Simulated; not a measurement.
# V2F6K2, PBE +U: a self-consistent calculation at fixed positions

Program: an electronic-structure code (development build), plane waves with its own PAW datasets. The cell is a known structure type with other elements put in, at an estimated volume. It was generated, and needn't be a real material.

## Input

Lengths are in Å, energies in eV and positions fractional. Keys for the starting density, mixing and convergence are left out.

```yaml
crystal:
  lattice:
    - [0.0, 4.28041498, 4.28041498]
    - [4.28041498, 0.0, 4.28041498]
    - [4.28041498, 4.28041498, 0.0]
  atoms:
    - { symbol: V, position: [0.0, 0.0, 0.0], spin: 3.0 }
    - { symbol: V, position: [0.5, 0.5, 0.5], spin: -3.0 }
    - { symbol: F, position: [0.75, 0.25, 0.25] }
    - { symbol: F, position: [0.25, 0.75, 0.75] }
    - { symbol: F, position: [0.25, 0.75, 0.25] }
    - { symbol: F, position: [0.75, 0.25, 0.75] }
    - { symbol: F, position: [0.25, 0.25, 0.75] }
    - { symbol: F, position: [0.75, 0.75, 0.25] }
    - { symbol: K, position: [0.25, 0.25, 0.25] }
    - { symbol: K, position: [0.75, 0.75, 0.75] }
kpoints:
  mp_grid: { grid: [4, 4, 4], shift: [0.0, 0.0, 0.0] }
magnetization:
  spin_polarized: true
scf:
  occupations: { method: gaussian, width: 0.0302 }
hamiltonian:
  pseudopotentials: { kind: paw }
  xc: pbe
  hubbard:
    projectors: all-electron-ortho-atomic
    sites: [{ species: V, l: d, u_eff: 6.73 }]
basis:
  ecutwfc: 420
```

## Result

- Free energy: -13757.1849 eV per cell, -1375.7185 eV per atom (its zero depends on the PAW datasets)
- Energy extrapolated to zero smearing: -13757.1849 eV per cell
- Valence electrons: 86
- k-points at the start of the run: 8
- Spin: collinear
- Total spin moment of the cell: about 0.0 μB

Electrons near each atom are the smooth valence density's integral over a sphere (radii in Å: V 1.40, F 0.96, K 1.40). The spheres may overlap, only waves up to 11 Å⁻¹ are summed, and the values aren't ionic charges. The spin moments are the program's own, from other spheres that don't overlap.

| Atom | Electrons | Spin moment, μB |
|---|---|---|
| V 1 | 11.95 | 2.33 |
| V 2 | 11.95 | -2.33 |
| F 3 | 6.73 | 0.00 |
| F 4 | 6.73 | 0.00 |
| F 5 | 6.73 | 0.00 |
| F 6 | 6.73 | 0.00 |
| F 7 | 6.73 | 0.00 |
| F 8 | 6.73 | 0.00 |
| K 9 | 7.80 | 0.00 |
| K 10 | 7.80 | 0.00 |

Long-wave Fourier components of the smooth valence density, as its integral over the cell times exp(-iG·r), in electrons:

| h k l | d, Å | Re | Im |
|---|---|---|---|
| 0 1 1 | 4.280 | 19.8 | 0.00 |
| 1 0 1 | 4.280 | 19.8 | 0.00 |
| 1 1 0 | 4.280 | 19.8 | 0.00 |
| 0 1 -1 | 3.027 | 15.8 | 0.00 |
| 1 0 -1 | 3.027 | 15.8 | 0.00 |
| 1 1 2 | 3.027 | 15.8 | 0.00 |
| 1 2 1 | 3.027 | 15.8 | 0.00 |
| 1 -1 0 | 3.027 | 15.8 | 0.00 |
| 2 1 1 | 3.027 | 15.8 | 0.00 |
| 0 0 2 | 2.471 | -23.0 | 0.00 |
| 0 2 0 | 2.471 | -23.0 | 0.00 |
| 2 0 0 | 2.471 | -23.0 | 0.00 |
| 2 2 2 | 2.471 | -23.0 | 0.00 |
| 0 2 2 | 2.140 | 44.9 | 0.00 |

This state isn't known to be the ground state.
